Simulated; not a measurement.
# MnSr15S16, r2SCAN: a self-consistent calculation at fixed positions

Program: an electronic-structure code (development build), plane waves with its own PAW datasets. The cell is a crystal's, with a point defect. It was generated, and needn't be a real material.

## Input

Lengths are in Å, energies in eV and positions fractional. Keys for the starting density, mixing and convergence are left out.

```yaml
crystal:
  lattice:
    - [-6.0284147, 6.0284147, 6.0284147]
    - [6.0284147, -6.0284147, 6.0284147]
    - [6.0284147, 6.0284147, -6.0284147]
  atoms:
    - { symbol: Mn, position: [0.0, 0.0, 0.0], spin: 4.0 }
    - { symbol: Sr, position: [0.0, 0.25, 0.75] }
    - { symbol: Sr, position: [0.0, 0.5, 0.5] }
    - { symbol: Sr, position: [0.0, 0.75, 0.25] }
    - { symbol: Sr, position: [0.25, 0.0, 0.75] }
    - { symbol: Sr, position: [0.25, 0.25, 0.5] }
    - { symbol: Sr, position: [0.25, 0.5, 0.25] }
    - { symbol: Sr, position: [0.25, 0.75, 0.0] }
    - { symbol: Sr, position: [0.5, 0.0, 0.5] }
    - { symbol: Sr, position: [0.5, 0.25, 0.25] }
    - { symbol: Sr, position: [0.5, 0.5, 0.0] }
    - { symbol: Sr, position: [0.5, 0.75, 0.75] }
    - { symbol: Sr, position: [0.75, 0.0, 0.25] }
    - { symbol: Sr, position: [0.75, 0.25, 0.0] }
    - { symbol: Sr, position: [0.75, 0.5, 0.75] }
    - { symbol: Sr, position: [0.75, 0.75, 0.5] }
    - { symbol: S, position: [0.5, 0.5, 0.5] }
    - { symbol: S, position: [0.5, 0.75, 0.25] }
    - { symbol: S, position: [0.5, 0.0, 0.0] }
    - { symbol: S, position: [0.5, 0.25, 0.75] }
    - { symbol: S, position: [0.75, 0.5, 0.25] }
    - { symbol: S, position: [0.75, 0.75, 0.0] }
    - { symbol: S, position: [0.75, 0.0, 0.75] }
    - { symbol: S, position: [0.75, 0.25, 0.5] }
    - { symbol: S, position: [0.0, 0.5, 0.0] }
    - { symbol: S, position: [0.0, 0.75, 0.75] }
    - { symbol: S, position: [0.0, 0.0, 0.5] }
    - { symbol: S, position: [0.0, 0.25, 0.25] }
    - { symbol: S, position: [0.25, 0.5, 0.75] }
    - { symbol: S, position: [0.25, 0.75, 0.5] }
    - { symbol: S, position: [0.25, 0.0, 0.25] }
    - { symbol: S, position: [0.25, 0.25, 0.0] }
kpoints:
  mp_grid: { grid: [2, 2, 2], shift: [0.5, 0.5, 0.5] }
magnetization:
  spin_polarized: true
scf:
  occupations: { method: fermi_dirac, width: 0.0306 }
hamiltonian:
  pseudopotentials: { kind: paw }
  xc: r2scan
basis:
  ecutwfc: 500
total_charge: 1
```

## Result

- Free energy: -71803.9916 eV per cell, -2243.8747 eV per atom (its zero depends on the PAW datasets)
- Energy extrapolated to zero smearing: -71803.9610 eV per cell
- Valence electrons: 260
- k-points at the start of the run: 2
- Spin: collinear

Electrons near each atom are the smooth valence density's integral over a sphere (radii in Å: Mn 1.40, Sr 1.40, S 1.32). The spheres may overlap, only waves up to 11 Å⁻¹ are summed, and the values aren't ionic charges. The spin moments are the program's own, from other spheres that don't overlap.

| Atom | Electrons | Spin moment, μB |
|---|---|---|
| Mn 1 | 13.38 | 4.69 |
| Sr 2 | 8.01 | 0.00 |
| Sr 3 | 8.01 | 0.00 |
| Sr 4 | 8.01 | 0.00 |
| Sr 5 | 8.01 | 0.00 |
| Sr 6 | 8.01 | 0.00 |
| Sr 7 | 8.01 | 0.00 |
| Sr 8 | 8.01 | 0.00 |
| Sr 9 | 8.01 | 0.00 |
| Sr 10 | 8.01 | 0.00 |
| Sr 11 | 8.01 | 0.00 |
| Sr 12 | 8.01 | 0.00 |
| Sr 13 | 8.01 | 0.00 |
| Sr 14 | 8.01 | 0.00 |
| Sr 15 | 8.01 | 0.00 |
| Sr 16 | 8.01 | 0.00 |
| S 17 | 5.37 | -0.01 |
| S 18 | 5.37 | -0.02 |
| S 19 | 5.37 | -0.01 |
| S 20 | 5.37 | -0.02 |
| S 21 | 5.37 | -0.02 |
| S 22 | 5.32 | -0.03 |
| S 23 | 5.32 | -0.03 |
| S 24 | 5.37 | -0.02 |
| S 25 | 5.37 | -0.01 |
| S 26 | 5.32 | -0.03 |
| S 27 | 5.37 | -0.01 |
| S 28 | 5.32 | -0.03 |
| S 29 | 5.37 | -0.02 |
| S 30 | 5.37 | -0.02 |
| S 31 | 5.32 | -0.03 |
| S 32 | 5.32 | -0.03 |

Long-wave Fourier components of the smooth valence density, as its integral over the cell times exp(-iG·r), in electrons:

| h k l | d, Å | Re | Im |
|---|---|---|---|
| 0 0 1 | 8.525 | 5.25 | 0.00 |
| 0 1 0 | 8.525 | 5.25 | 0.00 |
| 0 1 -1 | 8.525 | 5.25 | 0.00 |
| 1 0 0 | 8.525 | 5.25 | 0.00 |
| 1 0 -1 | 8.525 | 5.25 | 0.00 |
| 1 -1 0 | 8.525 | 5.25 | 0.00 |
| 1 1 -1 | 6.028 | 5.35 | 0.00 |
| 1 -1 1 | 6.028 | 5.35 | 0.00 |
| 1 -1 -1 | 6.028 | 5.35 | 0.00 |
| 0 1 1 | 4.922 | 5.57 | 0.00 |
| 0 1 -2 | 4.922 | 5.57 | 0.00 |
| 0 2 -1 | 4.922 | 5.57 | 0.00 |
| 1 0 1 | 4.922 | 5.57 | 0.00 |
| 1 0 -2 | 4.922 | 5.57 | 0.00 |

This state isn't known to be the ground state.
